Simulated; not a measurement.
# TmSb, PBEsol +U with spin-orbit coupling: a self-consistent calculation at fixed positions

Program: an electronic-structure code (development build), plane waves with its own PAW datasets. The cell is a known structure type with other elements put in, at an estimated volume, with no exact symmetry. It was generated, and needn't be a real material.

## Input

Lengths are in Å, energies in eV and positions fractional. Keys for the starting density, mixing and convergence are left out.

```yaml
crystal:
  lattice:
    - [0.0, 3.11314513, 3.11314513]
    - [3.11314513, 0.0, 3.11314513]
    - [3.11314513, 3.11314513, 0.0]
  atoms:
    - { symbol: Tm, position: [0.995588898, 0.989710991, 0.979594658] }
    - { symbol: Sb, position: [0.513373669, 0.486931617, 0.520140486] }
kpoints:
  mp_grid: { grid: [5, 5, 5], shift: [0.0, 0.0, 0.0] }
magnetization:
  noncollinear: true
  spin_orbit: true
scf:
  occupations: { method: fermi_dirac }
hamiltonian:
  pseudopotentials: { kind: paw_fr }
  xc: pbesol
  hubbard:
    projectors: all-electron-ortho-atomic
    sites: [{ species: Tm, l: f, u: 3.95, j: 0.32 }]
basis:
  ecutwfc: 420
```

## Result

- Free energy: -19221.5246 eV per cell, -9610.7623 eV per atom (its zero depends on the PAW datasets)
- Energy extrapolated to zero smearing: -19221.4684 eV per cell
- Valence electrons: 38
- k-points at the start of the run: 63
- Spin: spinor wavefunctions, with every site's spin moment under 0.01 μB

Electrons near each atom are the smooth valence density's integral over a sphere (radii in Å: Tm 1.40, Sb 1.40). The spheres may overlap, only waves up to 11 Å⁻¹ are summed, and the values aren't ionic charges.

| Atom | Electrons |
|---|---|
| Tm 1 | 20.76 |
| Sb 2 | 13.28 |

Eigenvalues of the Hubbard occupation matrices (spin and orbital together):

- Tm 1 4f: 0.22 0.22 1.00 1.00 1.00 1.00 1.00 1.00 1.00 1.00 1.00 1.00 1.00 1.00

Long-wave Fourier components of the smooth valence density, as its integral over the cell times exp(-iG·r), in electrons:

| h k l | d, Å | Re | Im |
|---|---|---|---|
| 0 0 1 | 3.595 | 6.89 | 3.51 |
| 0 1 0 | 3.595 | 6.95 | 0.27 |
| 1 0 0 | 3.595 | 6.98 | 1.34 |
| 1 1 1 | 3.595 | 6.62 | 5.10 |
| 0 1 1 | 3.113 | 24.9 | 2.65 |
| 1 0 1 | 3.113 | 24.7 | 0.56 |
| 1 1 0 | 3.113 | 25.1 | 1.45 |
| 0 1 -1 | 2.201 | 19.0 | 0.54 |
| 1 0 -1 | 2.201 | 19.1 | -0.99 |
| 1 1 2 | 2.201 | 18.2 | 2.68 |
| 1 2 1 | 2.201 | 18.6 | 3.26 |
| 1 -1 0 | 2.201 | 19.0 | -1.54 |
| 2 1 1 | 2.201 | 18.6 | 1.74 |
| 1 1 -1 | 1.877 | 5.59 | -1.09 |

A later search on this cell and these settings reached a lower state, so the state above isn't the ground state. An open f shell has many self-consistent states, and a run often ends in a higher one.
